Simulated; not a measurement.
# Rb2Br4S6, LDA: a self-consistent calculation at fixed positions

Program: an electronic-structure code (development build), plane waves with its own PAW datasets. The cell is a known structure type with other elements put in, then strained and with its atoms displaced. It was generated, and needn't be a real material.

## Input

Lengths are in Å, energies in eV and positions fractional. Keys for the starting density, mixing and convergence are left out.

```yaml
crystal:
  lattice:
    - [5.174693, 6.287145, -0.019085]
    - [5.102796, -6.228183, 0.019603]
    - [-0.000306, 0.018737, -6.079437]
  atoms:
    - { symbol: Rb, position: [0.677347, 0.32453, 0.755352] }
    - { symbol: Rb, position: [0.325184, 0.671204, 0.24876] }
    - { symbol: Br, position: [0.852822, 0.850295, 0.014664] }
    - { symbol: Br, position: [0.143346, 0.142988, 0.515475] }
    - { symbol: Br, position: [0.14532, 0.140946, 0.010579] }
    - { symbol: Br, position: [0.849907, 0.857223, 0.493767] }
    - { symbol: S, position: [0.114763, 0.88135, 0.757808] }
    - { symbol: S, position: [0.878392, 0.120495, 0.266537] }
    - { symbol: S, position: [0.623243, 0.831362, 0.745233] }
    - { symbol: S, position: [0.379216, 0.165755, 0.255997] }
    - { symbol: S, position: [0.837983, 0.619336, 0.244296] }
    - { symbol: S, position: [0.161471, 0.38594, 0.762292] }
kpoints:
  mp_grid: { grid: [3, 3, 3], shift: [0.5, 0.5, 0.0] }
magnetization:
  spin_polarized: false
scf:
  occupations: { method: fermi_dirac, width: 0.02 }
  lower_state_search: "off"
hamiltonian:
  pseudopotentials: { kind: paw }
  xc: lda
basis:
  ecutwfc: 420
```

## Result

- Free energy: -22324.6973 eV per cell, -1860.3914 eV per atom (its zero depends on the PAW datasets)
- Energy extrapolated to zero smearing: -22324.6889 eV per cell
- Valence electrons: 82
- k-points at the start of the run: 14
- Spin: not polarised

Electrons near each atom are the smooth valence density's integral over a sphere (radii in Å: Rb 1.40, Br 1.40, S 1.32). The spheres may overlap, only waves up to 11 Å⁻¹ are summed, and the values aren't ionic charges.

| Atom | Electrons |
|---|---|
| Rb 1 | 7.40 |
| Rb 2 | 7.40 |
| Br 3 | 6.15 |
| Br 4 | 6.10 |
| Br 5 | 6.11 |
| Br 6 | 6.14 |
| S 7 | 5.09 |
| S 8 | 5.10 |
| S 9 | 5.10 |
| S 10 | 5.08 |
| S 11 | 5.14 |
| S 12 | 5.07 |

Long-wave Fourier components of the smooth valence density, as its integral over the cell times exp(-iG·r), in electrons:

| h k l | d, Å | Re | Im |
|---|---|---|---|
| 1 0 0 | 7.987 | 13.6 | 0.47 |
| 0 1 0 | 7.898 | 13.0 | 0.20 |
| 1 -1 0 | 6.257 | 18.8 | 0.22 |
| 0 0 1 | 6.079 | 0.25 | -0.54 |
| 1 1 0 | 5.138 | -0.51 | 0.19 |
| 1 0 1 | 4.846 | -3.11 | -0.53 |
| 1 0 -1 | 4.829 | 3.58 | -0.54 |
| 0 1 -1 | 4.827 | -5.00 | 0.65 |
| 0 1 1 | 4.808 | 3.10 | 0.08 |
| 1 -1 1 | 4.374 | 1.70 | -1.43 |
| 1 -1 -1 | 4.347 | -1.93 | -0.55 |
| 2 0 0 | 3.994 | -13.3 | -0.04 |
| 0 2 0 | 3.949 | -12.4 | -0.36 |
| 1 1 -1 | 3.925 | -1.02 | -0.12 |

This state isn't known to be the ground state.
